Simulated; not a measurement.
# Si2Cr2O8, LDA: a self-consistent calculation at fixed positions

Program: an electronic-structure code (development build), plane waves with its own PAW datasets. The cell is a known structure type with other elements put in, at an estimated volume. It was generated, and needn't be a real material.

## Input

Lengths are in Å, energies in eV and positions fractional. Keys for the starting density, mixing and convergence are left out.

```yaml
crystal:
  lattice:
    - [-3.20996542, 3.20996542, 2.90464506]
    - [3.20996542, -3.20996542, 2.90464506]
    - [3.20996542, 3.20996542, -2.90464506]
  atoms:
    - { symbol: Si, position: [0.375, 0.625, 0.75] }
    - { symbol: Si, position: [0.625, 0.375, 0.25] }
    - { symbol: Cr, position: [0.875, 0.125, 0.75] }
    - { symbol: Cr, position: [0.125, 0.875, 0.25] }
    - { symbol: O, position: [0.2611, 0.1953, 0.0658] }
    - { symbol: O, position: [0.1953, 0.6295, 0.9342] }
    - { symbol: O, position: [0.6295, 0.1953, 0.4342] }
    - { symbol: O, position: [0.1953, 0.2611, 0.5658] }
    - { symbol: O, position: [0.7389, 0.8047, 0.9342] }
    - { symbol: O, position: [0.8047, 0.7389, 0.4342] }
    - { symbol: O, position: [0.3705, 0.8047, 0.5658] }
    - { symbol: O, position: [0.8047, 0.3705, 0.0658] }
kpoints:
  mp_grid: { grid: [4, 4, 4], shift: [0.5, 0.5, 0.5] }
magnetization:
  spin_polarized: false
scf:
  occupations: { method: fermi_dirac }
  lower_state_search: "off"
hamiltonian:
  pseudopotentials: { kind: paw }
  xc: lda
basis:
  ecutwfc: 420
```

## Result

- Free energy: -12307.2952 eV per cell, -1025.6079 eV per atom (its zero depends on the PAW datasets)
- Energy extrapolated to zero smearing: -12307.0751 eV per cell
- Valence electrons: 84
- k-points at the start of the run: 11
- Spin: not polarised

Electrons near each atom are the smooth valence density's integral over a sphere (radii in Å: Si 1.40, Cr 1.40, O 0.95). The spheres may overlap, only waves up to 11 Å⁻¹ are summed, and the values aren't ionic charges.

| Atom | Electrons |
|---|---|
| Si 1 | 8.22 |
| Si 2 | 8.22 |
| Cr 3 | 13.41 |
| Cr 4 | 13.41 |
| O 5 | 5.78 |
| O 6 | 5.78 |
| O 7 | 5.78 |
| O 8 | 5.78 |
| O 9 | 5.78 |
| O 10 | 5.78 |
| O 11 | 5.78 |
| O 12 | 5.78 |

Long-wave Fourier components of the smooth valence density, as its integral over the cell times exp(-iG·r), in electrons:

| h k l | d, Å | Re | Im |
|---|---|---|---|
| 0 1 0 | 4.308 | 12.0 | 0.00 |
| 0 1 -1 | 4.308 | -12.0 | 0.00 |
| 1 0 0 | 4.308 | 12.0 | 0.00 |
| 1 0 -1 | 4.308 | 12.0 | 0.00 |
| 1 -1 1 | 3.210 | -27.2 | 0.00 |
| 1 -1 -1 | 3.210 | 27.2 | 0.00 |
| 0 1 1 | 2.574 | 1.11 | 0.00 |
| 0 1 -2 | 2.574 | -1.11 | 0.00 |
| 1 0 1 | 2.574 | -1.11 | 0.00 |
| 1 0 -2 | 2.574 | -1.11 | 0.00 |
| 1 -2 0 | 2.574 | -1.11 | 0.00 |
| 1 -2 1 | 2.574 | -1.11 | 0.00 |
| 2 -1 0 | 2.574 | -1.11 | 0.00 |
| 2 -1 -1 | 2.574 | 1.11 | 0.00 |

This state isn't known to be the ground state.
